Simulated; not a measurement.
# Tb2Ge2S8K2, PBE: a self-consistent calculation at fixed positions

Program: an electronic-structure code (development build), plane waves with its own PAW datasets. The cell is a slab in vacuum. It was generated, and needn't be a real material.

## Input

Lengths are in Å, energies in eV and positions fractional. Keys for the starting density, mixing and convergence are left out.

```yaml
crystal:
  lattice:
    - [6.710308, 0.0, 0.0]
    - [0.002528, -12.403544, 0.0]
    - [0.0, 0.0, 14.182632]
  atoms:
    - { symbol: Tb, position: [0.146823, 0.77703, 0.272324] }
    - { symbol: Tb, position: [0.613226, 0.68034, 0.096477] }
    - { symbol: Ge, position: [0.582167, 0.941435, 0.208286] }
    - { symbol: Ge, position: [0.103108, 0.556041, 0.186427] }
    - { symbol: S, position: [0.894536, 0.882854, 0.131453] }
    - { symbol: S, position: [0.391876, 0.608288, 0.243007] }
    - { symbol: S, position: [0.87949, 0.61062, 0.265634] }
    - { symbol: S, position: [0.363627, 0.859754, 0.100507] }
    - { symbol: S, position: [0.068749, 0.382038, 0.179242] }
    - { symbol: S, position: [0.608659, 0.110177, 0.239764] }
    - { symbol: S, position: [0.029699, 0.626985, 0.0383] }
    - { symbol: S, position: [0.530678, 0.466286, 0.037591] }
    - { symbol: K, position: [0.08829, 0.098924, 0.133887] }
    - { symbol: K, position: [0.617827, 0.374385, 0.243911] }
kpoints:
  mp_grid: { grid: [3, 2, 1], shift: [0.5, 0.5, 0.0] }
magnetization:
  spin_polarized: false
scf:
  occupations: { method: fermi_dirac }
  lower_state_search: "off"
hamiltonian:
  pseudopotentials: { kind: paw }
  xc: pbe
basis:
  ecutwfc: 420
```

## Result

- Free energy: -38768.1918 eV per cell, -2769.1566 eV per atom (its zero depends on the PAW datasets)
- Energy extrapolated to zero smearing: -38767.2285 eV per cell
- Valence electrons: 132
- k-points at the start of the run: 3
- Spin: not polarised

Electrons near each atom are the smooth valence density's integral over a sphere (radii in Å: Tb 1.40, Ge 1.40, S 1.32, K 1.40). The spheres may overlap, only waves up to 11 Å⁻¹ are summed, and the values aren't ionic charges.

| Atom | Electrons |
|---|---|
| Tb 1 | 16.84 |
| Tb 2 | 16.73 |
| Ge 3 | 12.97 |
| Ge 4 | 13.73 |
| S 5 | 5.21 |
| S 6 | 5.45 |
| S 7 | 5.60 |
| S 8 | 5.26 |
| S 9 | 5.27 |
| S 10 | 5.28 |
| S 11 | 5.14 |
| S 12 | 4.98 |
| K 13 | 7.79 |
| K 14 | 7.81 |

Long-wave Fourier components of the smooth valence density, as its integral over the cell times exp(-iG·r), in electrons:

| h k l | d, Å | Re | Im |
|---|---|---|---|
| 0 0 1 | 14.183 | 50.3 | -103 |
| 0 1 0 | 12.403 | -14.5 | 43.8 |
| 0 1 1 | 9.337 | 23.0 | 23.9 |
| 0 1 -1 | 9.337 | -40.6 | 10.4 |
| 0 0 2 | 7.091 | -47.5 | -54.5 |
| 1 0 0 | 6.710 | -1.57 | -1.80 |
| 0 2 0 | 6.202 | 2.87 | -9.14 |
| 0 1 2 | 6.156 | 11.9 | -6.21 |
| 0 1 -2 | 6.156 | -18.2 | -12.4 |
| 1 0 1 | 6.066 | -9.11 | 3.07 |
| 1 0 -1 | 6.066 | -1.20 | 6.10 |
| 1 1 0 | 5.902 | -0.81 | 5.19 |
| 1 -1 0 | 5.902 | -14.4 | 0.67 |
| 0 2 1 | 5.682 | 2.03 | -11.5 |

This state isn't known to be the ground state.
